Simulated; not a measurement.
# Ta4Mn8, a composed functional: a self-consistent calculation at fixed positions

Program: an electronic-structure code (development build), plane waves with its own PAW datasets. The cell matches entry 1539270 of the Crystallography Open Database, at 1.018 times its volume per atom.

## Input

Lengths are in Å, energies in eV and positions fractional. Keys for the starting density, mixing and convergence are left out.

```yaml
crystal:
  lattice:
    - [4.83498971, 0.0, 0.0]
    - [-2.41749485, 4.18722584, 0.0]
    - [0.0, 0.0, 7.99996632]
  atoms:
    - { symbol: Ta, position: [0.3333, 0.6667, 0.07] }
    - { symbol: Ta, position: [0.6666, 0.3333, 0.57] }
    - { symbol: Ta, position: [0.3333, 0.6667, 0.43] }
    - { symbol: Ta, position: [0.6667, 0.3334, 0.93] }
    - { symbol: Mn, position: [0.0, 0.0, 0.0] }
    - { symbol: Mn, position: [0.0, 0.0, 0.5] }
    - { symbol: Mn, position: [0.17, 0.34, 0.25] }
    - { symbol: Mn, position: [0.83, 0.17, 0.75] }
    - { symbol: Mn, position: [0.66, 0.83, 0.25] }
    - { symbol: Mn, position: [0.83, 0.66, 0.75] }
    - { symbol: Mn, position: [0.17, 0.83, 0.25] }
    - { symbol: Mn, position: [0.34, 0.17, 0.75] }
kpoints:
  mp_grid: { grid: [4, 4, 3], shift: [0.0, 0.0, 0.5] }
magnetization:
  spin_polarized: false
scf:
  occupations: { method: fermi_dirac }
  lower_state_search: "off"
hamiltonian:
  pseudopotentials: { kind: paw }
  xc:
    exchange: { pbe: { weight: 1.0, kappa: 0.639, mu: 0.1611 } }
    correlation: pbesol
basis:
  ecutwfc: 420
```

## Result

- Free energy: -70461.9632 eV per cell, -5871.8303 eV per atom (its zero depends on the PAW datasets)
- Energy extrapolated to zero smearing: -70461.6744 eV per cell
- Valence electrons: 172
- k-points at the start of the run: 17
- Spin: not polarised

Electrons near each atom are the smooth valence density's integral over a sphere (radii in Å: Ta 1.40, Mn 1.40). The spheres may overlap, only waves up to 11 Å⁻¹ are summed, and the values aren't ionic charges.

| Atom | Electrons |
|---|---|
| Ta 1 | 12.96 |
| Ta 2 | 12.96 |
| Ta 3 | 12.96 |
| Ta 4 | 12.96 |
| Mn 5 | 15.02 |
| Mn 6 | 15.02 |
| Mn 7 | 16.66 |
| Mn 8 | 16.66 |
| Mn 9 | 16.66 |
| Mn 10 | 16.66 |
| Mn 11 | 16.66 |
| Mn 12 | 16.66 |

Long-wave Fourier components of the smooth valence density, as its integral over the cell times exp(-iG·r), in electrons:

| h k l | d, Å | Re | Im |
|---|---|---|---|
| 0 1 0 | 4.187 | 17.0 | 0.00 |
| 1 0 0 | 4.187 | 17.0 | 0.00 |
| 1 -1 0 | 4.187 | 17.0 | -0.01 |
| 0 0 2 | 4.000 | -26.5 | 0.00 |
| 0 1 1 | 3.710 | 33.6 | 0.00 |
| 0 1 -1 | 3.710 | -33.6 | 0.00 |
| 1 0 1 | 3.710 | -33.6 | 0.00 |
| 1 0 -1 | 3.710 | 33.6 | 0.00 |
| 1 -1 1 | 3.710 | 33.6 | 0.00 |
| 1 -1 -1 | 3.710 | -33.6 | 0.00 |
| 0 1 2 | 2.892 | 3.80 | 0.00 |
| 0 1 -2 | 2.892 | 3.80 | 0.00 |
| 1 0 2 | 2.892 | 3.80 | 0.00 |
| 1 0 -2 | 2.892 | 3.80 | 0.00 |

This state isn't known to be the ground state.
